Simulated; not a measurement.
# AlTiCu2, a composed functional: a self-consistent calculation at fixed positions

Program: an electronic-structure code (development build), plane waves with its own PAW datasets. The cell is strained, with displaced atoms. It was generated, and needn't be a real material.

## Input

Lengths are in Å, energies in eV and positions fractional. Keys for the starting density, mixing and convergence are left out.

```yaml
crystal:
  lattice:
    - [0.009297, 3.028057, 3.009216]
    - [2.988594, 0.012811, 3.005702]
    - [3.010824, 3.046772, -0.009418]
  atoms:
    - { symbol: Al, position: [0.025019, 0.898791, 0.987726] }
    - { symbol: Ti, position: [0.534171, 0.451876, 0.52202], spin: 1.0 }
    - { symbol: Cu, position: [0.211615, 0.275927, 0.210489], spin: 1.0 }
    - { symbol: Cu, position: [0.714879, 0.775386, 0.72282], spin: 1.0 }
kpoints:
  mp_grid: { grid: [5, 5, 5], shift: [0, 0, 0] }
magnetization:
  spin_polarized: true
scf:
  occupations: { method: fermi_dirac, width: 0.013 }
hamiltonian:
  pseudopotentials: { kind: paw }
  xc:
    exchange: hjs_pbesol
    correlation: pbesol
    exx: { coeff: 0.337, omega: 0.165 }
basis:
  ecutwfc: 420
```

## Result

- Free energy: -16216.7092 eV per cell, -4054.1773 eV per atom (its zero depends on the PAW datasets)
- Energy extrapolated to zero smearing: -16216.7092 eV per cell
- Valence electrons: 53
- k-points at the start of the run: 63
- Spin: collinear
- Total spin moment of the cell: about 0.1 μB

Electrons near each atom are the smooth valence density's integral over a sphere (radii in Å: Al 1.40, Ti 1.40, Cu 1.40). The spheres may overlap, only waves up to 11 Å⁻¹ are summed, and the values aren't ionic charges. The spin moments are the program's own, from other spheres that don't overlap.

| Atom | Electrons | Spin moment, μB |
|---|---|---|
| Al 1 | 2.49 | 0.00 |
| Ti 2 | 10.93 | 0.03 |
| Cu 3 | 19.02 | 0.00 |
| Cu 4 | 18.98 | 0.00 |

Long-wave Fourier components of the smooth valence density, as the integral over the cell of the density times exp(-iG·r), in electrons:

| h k l | d, Å | Re | Im |
|---|---|---|---|
| 0 0 1 | 3.498 | -5.91 | 1.47 |
| 1 1 1 | 3.483 | -8.70 | 0.54 |
| 1 0 0 | 3.469 | -6.66 | 1.67 |
| 0 1 0 | 3.464 | -7.03 | -1.85 |
| 1 0 1 | 3.031 | -19.2 | -15.2 |
| 1 1 0 | 3.012 | -21.6 | -1.14 |
| 0 1 1 | 2.995 | -21.8 | 0.14 |
| 1 1 2 | 2.142 | 26.1 | 10.2 |
| 0 1 -1 | 2.139 | 26.8 | -6.56 |
| 2 1 1 | 2.135 | 25.7 | 10.3 |
| 1 0 -1 | 2.128 | 28.8 | 0.15 |
| 1 -1 0 | 2.119 | 26.3 | 6.70 |
| 1 2 1 | 2.119 | 28.4 | 3.94 |
| 1 0 2 | 1.832 | -5.41 | 0.87 |

This state isn't known to be the ground state.
